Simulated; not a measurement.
# In8CoCe, r2SCAN: a self-consistent calculation at fixed positions

Program: an electronic-structure code (development build), plane waves with its own PAW datasets. The cell is a crystal's, with a point defect. It was generated, and needn't be a real material.

## Input

Lengths are in Å, energies in eV and positions fractional. Keys for the starting density, mixing and convergence are left out.

```yaml
crystal:
  lattice:
    - [4.717087, 0.008216, -0.002286]
    - [0.008216, 4.650816, -0.016842]
    - [-0.006035, -0.044467, 12.635953]
  atoms:
    - { symbol: In, position: [0.018784, 0.550265, 0.505921] }
    - { symbol: In, position: [0.526428, 0.030877, 0.501504] }
    - { symbol: In, position: [0.485816, 0.487053, 0.29574] }
    - { symbol: In, position: [0.461081, 0.552733, 0.69837] }
    - { symbol: Co, position: [0.001383, 0.015584, 0.986864] }
    - { symbol: Ce, position: [0.051639, 0.96228, 0.683622] }
    - { symbol: In, position: [0.977468, 0.54688, 0.104863] }
    - { symbol: In, position: [0.473945, 0.988492, 0.130769] }
    - { symbol: In, position: [0.996887, 0.462238, 0.87377] }
    - { symbol: In, position: [0.513936, 0.949684, 0.886662] }
kpoints:
  mp_grid: { grid: [4, 4, 2], shift: [0.0, 0.5, 0.0] }
magnetization:
  spin_polarized: false
scf:
  occupations: { method: fermi_dirac }
  lower_state_search: standard
hamiltonian:
  pseudopotentials: { kind: paw }
  xc: r2scan
basis:
  ecutwfc: 500
```

## Result

- Free energy: -56615.5459 eV per cell, -5661.5546 eV per atom (its zero depends on the PAW datasets)
- Energy extrapolated to zero smearing: -56615.3835 eV per cell
- Valence electrons: 133
- k-points at the start of the run: 16
- Spin: not polarised

Electrons near each atom are the smooth valence density's integral over a sphere (radii in Å: In 1.40, Co 1.39, Ce 1.40). The spheres may overlap, only waves up to 11 Å⁻¹ are summed, and the values aren't ionic charges.

| Atom | Electrons |
|---|---|
| In 1 | 11.40 |
| In 2 | 11.36 |
| In 3 | 11.29 |
| In 4 | 11.58 |
| Co 5 | 16.54 |
| Ce 6 | 9.41 |
| In 7 | 11.39 |
| In 8 | 11.36 |
| In 9 | 11.51 |
| In 10 | 11.47 |

Long-wave Fourier components of the smooth valence density, as its integral over the cell times exp(-iG·r), in electrons:

| h k l | d, Å | Re | Im |
|---|---|---|---|
| 0 0 1 | 12.636 | 16.2 | 12.4 |
| 0 0 2 | 6.318 | 16.8 | -5.82 |
| 1 0 0 | 4.717 | 2.69 | -4.69 |
| 0 1 0 | 4.651 | 3.41 | 8.44 |
| 1 0 -1 | 4.420 | 15.5 | -7.75 |
| 1 0 1 | 4.418 | 20.8 | 12.1 |
| 0 1 -1 | 4.375 | 20.2 | -6.55 |
| 0 1 1 | 4.354 | 13.2 | 5.09 |
| 0 0 3 | 4.212 | -6.38 | 3.47 |
| 1 0 -2 | 3.781 | 29.4 | 6.38 |
| 1 0 2 | 3.778 | 22.2 | 2.87 |
| 0 1 -2 | 3.758 | 16.6 | 0.29 |
| 0 1 2 | 3.733 | 28.9 | -4.24 |
| 1 1 0 | 3.318 | -12.3 | 0.53 |

This state isn't known to be the ground state.
